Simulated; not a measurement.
# Ge7O16, PBE +U: a self-consistent calculation at fixed positions

Program: an electronic-structure code (development build), plane waves with its own PAW datasets. The cell is a crystal's, with a point defect. It was generated, and needn't be a real material.

## Input

Lengths are in Å, energies in eV and positions fractional. Keys for the starting density, mixing and convergence are left out.

```yaml
crystal:
  lattice:
    - [4.4361116, 4.4361116, 0.0]
    - [-4.4361116, 4.4361116, 0.0]
    - [0.0, 0.0, 5.85566731]
  atoms:
    - { symbol: Ge, position: [0.0, 0.0, 0.5] }
    - { symbol: Ge, position: [0.5, 0.5, 0.0] }
    - { symbol: Ge, position: [0.5, 0.5, 0.5] }
    - { symbol: Ge, position: [0.510858658, 0.0, 0.263850329] }
    - { symbol: Ge, position: [0.510858658, 0.0, 0.736149671] }
    - { symbol: Ge, position: [0.0, 0.483117045, 0.25] }
    - { symbol: Ge, position: [0.0, 0.516882955, 0.75] }
    - { symbol: O, position: [0.304, 0.0, 0.0], spin: 1.0 }
    - { symbol: O, position: [0.304, 0.0, 0.5] }
    - { symbol: O, position: [0.804, 0.5, 0.0] }
    - { symbol: O, position: [0.804, 0.5, 0.5] }
    - { symbol: O, position: [0.696, 0.0, 0.0] }
    - { symbol: O, position: [0.696, 0.0, 0.5] }
    - { symbol: O, position: [0.196, 0.5, 0.0] }
    - { symbol: O, position: [0.196, 0.5, 0.5] }
    - { symbol: O, position: [0.5, 0.696, 0.25] }
    - { symbol: O, position: [0.5, 0.696, 0.75] }
    - { symbol: O, position: [0.0, 0.196, 0.25] }
    - { symbol: O, position: [0.0, 0.196, 0.75], spin: 1.0 }
    - { symbol: O, position: [0.5, 0.304, 0.25] }
    - { symbol: O, position: [0.5, 0.304, 0.75] }
    - { symbol: O, position: [0.0, 0.804, 0.25], spin: 1.0 }
    - { symbol: O, position: [0.0, 0.804, 0.75] }
kpoints:
  mp_grid: { grid: [3, 3, 3], shift: [0.0, 0.0, 0.0] }
magnetization:
  spin_polarized: true
scf:
  occupations: { method: gaussian, width: 0.0651 }
hamiltonian:
  pseudopotentials: { kind: paw }
  xc: pbe
  hubbard:
    projectors: all-electron-ortho-atomic
    sites: [{ species: O, l: p, u_eff: 8.34 }]
basis:
  ecutwfc: 420
total_charge: -1
```

## Result

- Free energy: -39074.3419 eV per cell, -1698.8844 eV per atom (its zero depends on the PAW datasets)
- Energy extrapolated to zero smearing: -39074.3419 eV per cell
- Valence electrons: 195
- k-points at the start of the run: 10
- Spin: collinear
- Total spin moment of the cell: about 3.0 μB

Electrons near each atom are the smooth valence density's integral over a sphere (radii in Å: Ge 1.40, O 0.95). The spheres may overlap, only waves up to 11 Å⁻¹ are summed, and the values aren't ionic charges. The spin moments are the program's own, from other spheres that don't overlap.

| Atom | Electrons | Spin moment, μB |
|---|---|---|
| Ge 1 | 14.10 | -0.01 |
| Ge 2 | 14.10 | 0.00 |
| Ge 3 | 14.14 | 0.00 |
| Ge 4 | 14.22 | -0.02 |
| Ge 5 | 14.22 | -0.02 |
| Ge 6 | 14.20 | 0.00 |
| Ge 7 | 14.20 | 0.00 |
| O 8 | 5.52 | 0.74 |
| O 9 | 5.92 | 0.01 |
| O 10 | 5.89 | 0.00 |
| O 11 | 5.91 | 0.00 |
| O 12 | 5.70 | 0.26 |
| O 13 | 5.99 | 0.00 |
| O 14 | 5.89 | 0.00 |
| O 15 | 5.91 | 0.01 |
| O 16 | 5.91 | -0.01 |
| O 17 | 5.91 | -0.01 |
| O 18 | 5.83 | 0.00 |
| O 19 | 5.51 | 0.80 |
| O 20 | 5.91 | -0.01 |
| O 21 | 5.91 | -0.01 |
| O 22 | 5.51 | 0.80 |
| O 23 | 5.83 | 0.00 |

Long-wave Fourier components of the smooth valence density, as its integral over the cell times exp(-iG·r), in electrons:

| h k l | d, Å | Re | Im |
|---|---|---|---|
| 0 1 0 | 6.274 | -12.1 | 0.00 |
| 1 0 0 | 6.274 | -12.1 | 1.74 |
| 0 0 1 | 5.856 | -14.0 | 0.00 |
| 1 1 0 | 4.436 | -10.9 | 1.59 |
| 1 -1 0 | 4.436 | -10.9 | 1.59 |
| 0 1 1 | 4.281 | -15.8 | 0.00 |
| 0 1 -1 | 4.281 | -9.77 | 0.00 |
| 1 0 1 | 4.281 | -8.97 | -0.01 |
| 1 0 -1 | 4.281 | -8.97 | -0.01 |
| 1 1 1 | 3.536 | -11.0 | 0.03 |
| 1 1 -1 | 3.536 | -5.59 | 0.03 |
| 1 -1 1 | 3.536 | -5.59 | 0.03 |
| 1 -1 -1 | 3.536 | -11.0 | 0.03 |
| 0 2 0 | 3.137 | 74.8 | 0.00 |

This state isn't known to be the ground state.
